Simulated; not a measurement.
# Li2S2H2, a composed functional: a self-consistent calculation at fixed positions

Program: an electronic-structure code (development build), plane waves with its own PAW datasets. The cell is strained, with displaced atoms. It was generated, and needn't be a real material.

## Input

Lengths are in Å, energies in eV and positions fractional. Keys for the starting density, mixing and convergence are left out.

```yaml
crystal:
  lattice:
    - [-6.1975, -0.015211, -0.187216]
    - [0.076905, -2.829068, 2.711952]
    - [0.090786, 2.881887, 2.765763]
  atoms:
    - { symbol: Li, position: [0.497165, 0.494946, 0.497265] }
    - { symbol: Li, position: [8.5e-05, 0.501873, 0.509453] }
    - { symbol: S, position: [0.251382, 0.473595, 0.005749] }
    - { symbol: S, position: [0.749557, 0.006636, 0.47403] }
    - { symbol: H, position: [0.747377, 0.98441, 0.137922] }
    - { symbol: H, position: [0.253403, 0.13891, 0.978738] }
kpoints:
  mp_grid: { grid: [3, 5, 5], shift: [0.5, 0.0, 0.5] }
magnetization:
  spin_polarized: false
scf:
  occupations: { method: cold, width: 0.1115 }
  lower_state_search: "off"
hamiltonian:
  pseudopotentials: { kind: paw }
  xc:
    exchange: { pbe: { weight: 1.0, kappa: 0.583, mu: 0.1538 } }
    correlation: lyp
basis:
  ecutwfc: 420
```

## Result

- Free energy: -2219.1254 eV per cell, -369.8542 eV per atom (its zero depends on the PAW datasets)
- Energy extrapolated to zero smearing: -2219.1254 eV per cell
- Valence electrons: 20
- k-points at the start of the run: 38
- Spin: not polarised

Electrons near each atom are the smooth valence density's integral over a sphere (radii in Å: Li 1.40, S 1.32, H 0.66). The spheres may overlap, only waves up to 11 Å⁻¹ are summed, and the values aren't ionic charges.

| Atom | Electrons |
|---|---|
| Li 1 | 2.75 |
| Li 2 | 2.74 |
| S 3 | 5.55 |
| S 4 | 5.52 |
| H 5 | 0.75 |
| H 6 | 0.78 |

Long-wave Fourier components of the smooth valence density, as its integral over the cell times exp(-iG·r), in electrons:

| h k l | d, Å | Re | Im |
|---|---|---|---|
| 1 0 0 | 6.189 | -0.09 | -0.04 |
| 0 0 1 | 3.988 | -3.12 | -1.18 |
| 0 1 0 | 3.913 | -3.12 | -1.36 |
| 1 0 -1 | 3.426 | -1.09 | -6.90 |
| 1 -1 0 | 3.370 | 1.01 | 6.56 |
| 1 0 1 | 3.282 | 0.98 | -6.16 |
| 1 1 0 | 3.248 | -0.97 | 6.38 |
| 2 0 0 | 3.094 | -2.91 | 0.11 |
| 0 1 -1 | 2.855 | -0.58 | 0.11 |
| 0 1 1 | 2.735 | -0.18 | -1.46 |
| 1 1 -1 | 2.596 | -1.78 | 0.07 |
| 1 -1 1 | 2.588 | 1.79 | -0.09 |
| 1 -1 -1 | 2.559 | 0.02 | 0.15 |
| 2 0 -1 | 2.502 | -4.08 | -0.81 |

This state isn't known to be the ground state.
